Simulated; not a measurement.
# SeNi, PBE: a self-consistent calculation at fixed positions

Program: an electronic-structure code (development build), plane waves with its own PAW datasets. The cell is a known structure type with other elements put in, at an estimated volume. It was generated, and needn't be a real material.

## Input

Lengths are in Å, energies in eV and positions fractional. Keys for the starting density, mixing and convergence are left out.

```yaml
crystal:
  lattice:
    - [0.0, 2.561661, 2.561661]
    - [2.561661, 0.0, 2.561661]
    - [2.561661, 2.561661, 0.0]
  atoms:
    - { symbol: Se, position: [0.5, 0.5, 0.5] }
    - { symbol: Ni, position: [0.0, 0.0, 0.0] }
kpoints:
  mp_grid: { grid: [6, 6, 6], shift: [0.0, 0.0, 0.0] }
magnetization:
  spin_polarized: false
scf:
  occupations: { method: fermi_dirac }
  lower_state_search: "off"
hamiltonian:
  pseudopotentials: { kind: paw }
  xc: pbe
basis:
  ecutwfc: 420
```

## Result

- Free energy: -11309.0168 eV per cell, -5654.5084 eV per atom (its zero depends on the PAW datasets)
- Energy extrapolated to zero smearing: -11308.9884 eV per cell
- Valence electrons: 34
- k-points at the start of the run: 16
- Spin: not polarised

Electrons near each atom are the smooth valence density's integral over a sphere (radii in Å: Se 1.40, Ni 1.38). The spheres may overlap, only waves up to 11 Å⁻¹ are summed, and the values aren't ionic charges.

| Atom | Electrons |
|---|---|
| Se 1 | 15.07 |
| Ni 2 | 17.49 |

Long-wave Fourier components of the smooth valence density, as the integral over the cell of the density times exp(-iG·r), in electrons:

| h k l | d, Å | Re | Im |
|---|---|---|---|
| 0 0 1 | 2.958 | 2.76 | 0.00 |
| 0 1 0 | 2.958 | 2.76 | 0.00 |
| 1 0 0 | 2.958 | 2.76 | 0.00 |
| 1 1 1 | 2.958 | 2.76 | 0.00 |
| 0 1 1 | 2.562 | 22.1 | 0.00 |
| 1 0 1 | 2.562 | 22.1 | 0.00 |
| 1 1 0 | 2.562 | 22.1 | 0.00 |
| 0 1 -1 | 1.811 | 16.6 | 0.00 |
| 1 0 -1 | 1.811 | 16.6 | 0.00 |
| 1 1 2 | 1.811 | 16.6 | 0.00 |
| 1 2 1 | 1.811 | 16.6 | 0.00 |
| 1 -1 0 | 1.811 | 16.6 | 0.00 |
| 2 1 1 | 1.811 | 16.6 | 0.00 |
| 0 1 2 | 1.545 | 2.32 | 0.00 |

This state isn't known to be the ground state. Spin polarisation was switched off, and a magnetic state may lie much lower.
